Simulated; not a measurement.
# K2P2Mn2, PBE: a self-consistent calculation at fixed positions

Program: an electronic-structure code (development build), plane waves with its own PAW datasets. The cell is strained, with displaced atoms. It was generated, and needn't be a real material.

## Input

Lengths are in Å, energies in eV and positions fractional. Keys for the starting density, mixing and convergence are left out.

```yaml
crystal:
  lattice:
    - [4.245007, -0.001517, 0.001362]
    - [-0.001517, 4.194951, 0.018619]
    - [0.002449, 0.033488, 7.485456]
  atoms:
    - { symbol: K, position: [0.009847, 0.525669, 0.632512] }
    - { symbol: K, position: [0.553368, 0.983347, 0.334119] }
    - { symbol: P, position: [0.990442, 0.435921, 0.192757] }
    - { symbol: P, position: [0.489532, 0.977662, 0.809821] }
    - { symbol: Mn, position: [0.039222, 0.949166, 0.008618] }
    - { symbol: Mn, position: [0.513023, 0.513736, 0.01272] }
kpoints:
  mp_grid: { grid: [4, 4, 3], shift: [0.0, 0.5, 0.0] }
magnetization:
  spin_polarized: false
scf:
  occupations: { method: fermi_dirac }
  lower_state_search: "off"
hamiltonian:
  pseudopotentials: { kind: paw }
  xc: pbe
basis:
  ecutwfc: 420
```

## Result

- Free energy: -12384.2802 eV per cell, -2064.0467 eV per atom (its zero depends on the PAW datasets)
- Energy extrapolated to zero smearing: -12384.1350 eV per cell
- Valence electrons: 58
- k-points at the start of the run: 24
- Spin: not polarised

Electrons near each atom are the smooth valence density's integral over a sphere (radii in Å: K 1.40, P 1.39, Mn 1.40). The spheres may overlap, only waves up to 11 Å⁻¹ are summed, and the values aren't ionic charges.

| Atom | Electrons |
|---|---|
| K 1 | 7.88 |
| K 2 | 7.94 |
| P 3 | 4.53 |
| P 4 | 4.43 |
| Mn 5 | 14.33 |
| Mn 6 | 14.31 |

Long-wave Fourier components of the smooth valence density, as its integral over the cell times exp(-iG·r), in electrons:

| h k l | d, Å | Re | Im |
|---|---|---|---|
| 0 0 1 | 7.485 | 21.8 | -2.90 |
| 1 0 0 | 4.245 | 0.02 | -0.30 |
| 0 1 0 | 4.195 | -0.32 | 5.86 |
| 0 0 2 | 3.743 | 15.4 | -3.79 |
| 1 0 1 | 3.694 | 0.70 | 2.02 |
| 1 0 -1 | 3.692 | -3.68 | -7.30 |
| 0 1 1 | 3.673 | -0.65 | -0.95 |
| 0 1 -1 | 3.646 | 1.71 | 7.94 |
| 1 -1 0 | 2.985 | 6.01 | -3.13 |
| 1 1 0 | 2.983 | 7.37 | 0.03 |
| 1 0 2 | 2.808 | -0.14 | -12.4 |
| 1 0 -2 | 2.806 | 3.13 | 7.63 |
| 0 1 2 | 2.805 | -2.00 | 15.1 |
| 0 1 -2 | 2.780 | -2.57 | -7.08 |

This state isn't known to be the ground state.
